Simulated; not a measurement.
# Pb2Ti2O6, r2SCAN: a self-consistent calculation at fixed positions

Program: an electronic-structure code (development build), plane waves with its own PAW datasets. The cell matches entry 2107532 of the Crystallography Open Database, at 1.008 times its volume per atom.

## Input

Lengths are in Å, energies in eV and positions fractional. Keys for the starting density, mixing and convergence are left out.

```yaml
crystal:
  lattice:
    - [3.97750417, 0.0, 3.97750417]
    - [0.0, 3.97750417, 0.0]
    - [3.97750417, 0.0, -3.97750417]
  atoms:
    - { symbol: Pb, position: [0.0, 0.0, 0.0] }
    - { symbol: Pb, position: [0.5, 0.0, 0.5] }
    - { symbol: Ti, position: [0.0, 0.5, 0.5] }
    - { symbol: Ti, position: [0.5, 0.5, 0.0] }
    - { symbol: O, position: [0.25, 0.5, 0.75] }
    - { symbol: O, position: [0.75, 0.5, 0.25] }
    - { symbol: O, position: [0.0, 0.0, 0.5] }
    - { symbol: O, position: [0.5, 0.0, 0.0] }
    - { symbol: O, position: [0.25, 0.5, 0.25] }
    - { symbol: O, position: [0.75, 0.5, 0.75] }
kpoints:
  mp_grid: { grid: [3, 5, 3], shift: [0.0, 0.5, 0.0] }
magnetization:
  spin_polarized: false
scf:
  occupations: { method: fermi_dirac }
hamiltonian:
  pseudopotentials: { kind: paw }
  xc: r2scan
basis:
  ecutwfc: 500
```

## Result

- Free energy: -32271.4530 eV per cell, -3227.1453 eV per atom (its zero depends on the PAW datasets)
- Energy extrapolated to zero smearing: -32271.4530 eV per cell
- Valence electrons: 88
- k-points at the start of the run: 9
- Spin: not polarised

Electrons near each atom are the smooth valence density's integral over a sphere (radii in Å: Pb 1.40, Ti 1.40, O 0.95). The spheres may overlap, only waves up to 11 Å⁻¹ are summed, and the values aren't ionic charges.

| Atom | Electrons |
|---|---|
| Pb 1 | 11.75 |
| Pb 2 | 11.75 |
| Ti 3 | 11.68 |
| Ti 4 | 11.68 |
| O 5 | 5.72 |
| O 6 | 5.72 |
| O 7 | 5.71 |
| O 8 | 5.71 |
| O 9 | 5.72 |
| O 10 | 5.72 |

Long-wave Fourier components of the smooth valence density, as its integral over the cell times exp(-iG·r), in electrons:

| h k l | d, Å | Re | Im |
|---|---|---|---|
| 0 1 0 | 3.978 | -8.70 | 0.00 |
| 1 0 1 | 3.978 | -8.70 | 0.00 |
| 1 0 -1 | 3.978 | -8.70 | 0.00 |
| 0 0 2 | 2.812 | 18.7 | 0.00 |
| 1 1 1 | 2.812 | 18.7 | 0.00 |
| 1 1 -1 | 2.812 | 18.7 | 0.00 |
| 1 -1 1 | 2.812 | 18.7 | 0.00 |
| 1 -1 -1 | 2.812 | 18.7 | 0.00 |
| 2 0 0 | 2.812 | 18.7 | 0.00 |
| 0 1 2 | 2.296 | 21.3 | 0.00 |
| 0 1 -2 | 2.296 | 21.3 | 0.00 |
| 2 1 0 | 2.296 | 21.3 | 0.00 |
| 2 -1 0 | 2.296 | 21.3 | 0.00 |
| 0 2 0 | 1.989 | 36.1 | 0.00 |

This state isn't known to be the ground state.
